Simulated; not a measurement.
# Lu2Si2O7, revPBE: a self-consistent calculation at fixed positions

Program: an electronic-structure code (development build), plane waves with its own PAW datasets. The cell is a known structure type with other elements put in, at an estimated volume, with no exact symmetry. It was generated, and needn't be a real material.

## Input

Lengths are in Å, energies in eV and positions fractional. Keys for the starting density, mixing and convergence are left out.

```yaml
crystal:
  lattice:
    - [3.39292536, 4.38971896, 0.00377298]
    - [3.41322478, -4.40525483, -0.00869055]
    - [0.98847249, -0.00874994, -4.57769671]
  atoms:
    - { symbol: Lu, position: [0.315711, 0.715411, 0.994096] }
    - { symbol: Lu, position: [0.674474, 0.310693, 0.018198] }
    - { symbol: Si, position: [0.21946, 0.237992, 0.598023] }
    - { symbol: Si, position: [0.789088, 0.797792, 0.402848] }
    - { symbol: O, position: [0.00519, 0.008478, 0.483191] }
    - { symbol: O, position: [0.380851, 0.388567, 0.284106] }
    - { symbol: O, position: [0.614454, 0.61477, 0.721759] }
    - { symbol: O, position: [0.390632, 0.081597, 0.789359] }
    - { symbol: O, position: [0.942314, 0.642683, 0.195733] }
    - { symbol: O, position: [0.612659, 0.920261, 0.211219] }
    - { symbol: O, position: [0.104111, 0.385042, 0.754526] }
kpoints:
  mp_grid: { grid: [4, 4, 4], shift: [0.0, 0.5, 0.5] }
magnetization:
  spin_polarized: false
scf:
  occupations: { method: fermi_dirac }
  lower_state_search: "off"
hamiltonian:
  pseudopotentials: { kind: paw }
  xc: revpbe
basis:
  ecutwfc: 420
```

## Result

- Free energy: -34754.6432 eV per cell, -3159.5130 eV per atom (its zero depends on the PAW datasets)
- Energy extrapolated to zero smearing: -34754.6432 eV per cell
- Valence electrons: 100
- k-points at the start of the run: 32
- Spin: not polarised

Electrons near each atom are the smooth valence density's integral over a sphere (radii in Å: Lu 1.40, Si 1.40, O 0.95). The spheres may overlap, only waves up to 11 Å⁻¹ are summed, and the values aren't ionic charges.

| Atom | Electrons |
|---|---|
| Lu 1 | 23.25 |
| Lu 2 | 23.10 |
| Si 3 | 8.03 |
| Si 4 | 6.99 |
| O 5 | 5.98 |
| O 6 | 5.93 |
| O 7 | 5.86 |
| O 8 | 5.89 |
| O 9 | 5.87 |
| O 10 | 5.91 |
| O 11 | 6.05 |

Long-wave Fourier components of the smooth valence density, as the integral over the cell of the density times exp(-iG·r), in electrons:

| h k l | d, Å | Re | Im |
|---|---|---|---|
| 0 1 0 | 5.315 | -12.6 | 1.37 |
| 1 0 0 | 5.295 | -19.0 | -2.28 |
| 0 0 1 | 4.577 | 34.9 | -1.78 |
| 1 -1 0 | 4.397 | -16.2 | -2.45 |
| 0 1 1 | 3.805 | -9.88 | 1.82 |
| 1 0 1 | 3.790 | -12.0 | -0.26 |
| 1 1 0 | 3.326 | 21.1 | 0.39 |
| 1 0 -1 | 3.208 | -27.0 | 0.66 |
| 0 1 -1 | 3.208 | -16.9 | 3.33 |
| 1 -1 -1 | 3.175 | -33.4 | -5.34 |
| 1 -1 1 | 3.167 | -37.5 | -3.80 |
| 1 1 1 | 3.011 | 40.8 | -3.72 |
| 1 -2 0 | 2.687 | 21.8 | 5.37 |
| 2 -1 0 | 2.679 | 27.3 | 3.61 |

This state isn't known to be the ground state.
